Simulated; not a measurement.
# Rh8Pt3Ca2, a composed functional: a self-consistent calculation at fixed positions

Program: an electronic-structure code (development build), plane waves with its own PAW datasets. The cell is a known structure type with other elements put in, at an estimated volume. It was generated, and needn't be a real material.

## Input

Lengths are in Å, energies in eV and positions fractional. Keys for the starting density, mixing and convergence are left out.

```yaml
crystal:
  lattice:
    - [3.37646616, 5.84820655, 0.0]
    - [-3.37646616, 5.84820655, 0.0]
    - [0.0, -3.89880437, 5.59620337]
  atoms:
    - { symbol: Rh, position: [0.886, 0.44, 0.212] }
    - { symbol: Rh, position: [0.886, 0.886, 0.212] }
    - { symbol: Rh, position: [0.44, 0.886, 0.212] }
    - { symbol: Rh, position: [0.114, 0.56, 0.788] }
    - { symbol: Rh, position: [0.56, 0.114, 0.788] }
    - { symbol: Rh, position: [0.114, 0.114, 0.788] }
    - { symbol: Rh, position: [0.397, 0.397, 0.191] }
    - { symbol: Rh, position: [0.603, 0.603, 0.809] }
    - { symbol: Pt, position: [0.5, 0.5, 0.0] }
    - { symbol: Pt, position: [0.0, 0.5, 0.0] }
    - { symbol: Pt, position: [0.5, 0.0, 0.0] }
    - { symbol: Ca, position: [0.145, 0.145, 0.435] }
    - { symbol: Ca, position: [0.855, 0.855, 0.565] }
kpoints:
  mp_grid: { grid: [3, 3, 3], shift: [0.0, 0.0, 0.0] }
magnetization:
  spin_polarized: false
scf:
  occupations: { method: fermi_dirac, width: 0.0136 }
  lower_state_search: "off"
hamiltonian:
  pseudopotentials: { kind: paw }
  xc: { exchange: { slater: 0.41, pbe: 0.59 }, correlation: pbe }
basis:
  ecutwfc: 420
```

## Result

- Free energy: -91317.9403 eV per cell, -7024.4569 eV per atom (its zero depends on the PAW datasets)
- Energy extrapolated to zero smearing: -91317.9332 eV per cell
- Valence electrons: 210
- k-points at the start of the run: 6
- Spin: not polarised

Electrons near each atom are the smooth valence density's integral over a sphere (radii in Å: Rh 1.40, Pt 1.40, Ca 1.40). The spheres may overlap, only waves up to 11 Å⁻¹ are summed, and the values aren't ionic charges.

| Atom | Electrons |
|---|---|
| Rh 1 | 16.94 |
| Rh 2 | 16.94 |
| Rh 3 | 16.94 |
| Rh 4 | 16.94 |
| Rh 5 | 16.94 |
| Rh 6 | 16.94 |
| Rh 7 | 17.05 |
| Rh 8 | 17.05 |
| Pt 9 | 18.69 |
| Pt 10 | 18.69 |
| Pt 11 | 18.69 |
| Ca 12 | 9.18 |
| Ca 13 | 9.18 |

Long-wave Fourier components of the smooth valence density, as its integral over the cell times exp(-iG·r), in electrons:

| h k l | d, Å | Re | Im |
|---|---|---|---|
| 0 0 1 | 5.596 | 62.4 | 0.00 |
| 0 1 0 | 5.523 | -11.6 | 0.00 |
| 1 0 0 | 5.523 | -11.6 | 0.00 |
| 1 1 -1 | 5.523 | -11.6 | 0.00 |
| 1 1 0 | 4.798 | -32.7 | 0.00 |
| 0 1 -1 | 4.798 | -32.7 | 0.00 |
| 1 0 -1 | 4.798 | -32.7 | 0.00 |
| 0 1 1 | 3.410 | -18.0 | 0.00 |
| 1 0 1 | 3.410 | -18.0 | 0.00 |
| 1 1 -2 | 3.410 | -18.0 | 0.00 |
| 1 2 -1 | 3.377 | 3.34 | 0.00 |
| 1 -1 0 | 3.377 | 3.34 | 0.00 |
| 2 1 -1 | 3.377 | 3.34 | 0.00 |
| 0 1 -2 | 2.912 | -11.2 | 0.00 |

This state isn't known to be the ground state.
